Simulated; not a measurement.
# SmC2N2, r2SCAN: a self-consistent calculation at fixed positions

Program: an electronic-structure code (development build), plane waves with its own PAW datasets. The system is an isolated atom, molecule or cluster in a periodic box.

## Input

Lengths are in Å, energies in eV and positions fractional. Keys for the starting density, mixing and convergence are left out.

```yaml
crystal:
  lattice:
    - [17.288411, 0.0, 0.0]
    - [0.0, 17.288411, 0.0]
    - [0.0, 0.0, 17.288411]
  atoms:
    - { symbol: Sm, position: [0.5, 0.5, 0.5], spin: 4.57 }
    - { symbol: C, position: [0.625235857, 0.5, 0.586879936] }
    - { symbol: "N", position: [0.680365727, 0.5, 0.62512521] }
    - { symbol: C, position: [0.374764143, 0.5, 0.586879936] }
    - { symbol: "N", position: [0.319634273, 0.5, 0.62512521] }
kpoints:
  mp_grid: { grid: [1, 1, 1], shift: [0.0, 0.0, 0.0] }
magnetization:
  spin_polarized: true
scf:
  occupations: { method: fermi_dirac, width: 0.0426 }
  lower_state_search: "off"
hamiltonian:
  pseudopotentials: { kind: paw }
  xc: r2scan
basis:
  ecutwfc: 500
```

## Result

- Free energy: -9528.4801 eV per cell, -1905.6960 eV per atom (its zero depends on the PAW datasets)
- Valence electrons: 34
- Spin: collinear
- Total spin moment of the cell: about 6.0 μB

Electrons near each atom are the smooth valence density's integral over a sphere (radii in Å: Sm 1.40, C 1.06, N 1.02). The spheres may overlap, only waves up to 11 Å⁻¹ are summed, and the values aren't ionic charges. The spin moments are the program's own, from other spheres that don't overlap.

| Atom | Electrons | Spin moment, μB |
|---|---|---|
| Sm 1 | 13.72 | 5.84 |
| C 2 | 4.59 | -0.01 |
| N 3 | 5.24 | 0.00 |
| C 4 | 4.59 | -0.01 |
| N 5 | 5.24 | 0.00 |

Long-wave Fourier components of the smooth valence density, as its integral over the cell times exp(-iG·r), in electrons:

| h k l | d, Å | Re | Im |
|---|---|---|---|
| 0 0 1 | 17.288 | -29.1 | 11.8 |
| 0 1 0 | 17.288 | -33.4 | 0.00 |
| 1 0 0 | 17.288 | -24.9 | 0.00 |
| 0 1 1 | 12.225 | 28.6 | -11.6 |
| 0 1 -1 | 12.225 | 28.6 | 11.6 |
| 1 0 1 | 12.225 | 22.3 | -6.13 |
| 1 0 -1 | 12.225 | 22.3 | 6.13 |
| 1 1 0 | 12.225 | 24.5 | 0.00 |
| 1 -1 0 | 12.225 | 24.5 | 0.00 |
| 1 1 1 | 9.982 | -22.0 | 6.02 |
| 1 1 -1 | 9.982 | -22.0 | -6.02 |
| 1 -1 1 | 9.982 | -22.0 | 6.02 |
| 1 -1 -1 | 9.982 | -22.0 | -6.02 |
| 0 0 2 | 8.644 | 17.5 | -17.1 |

This state isn't known to be the ground state.
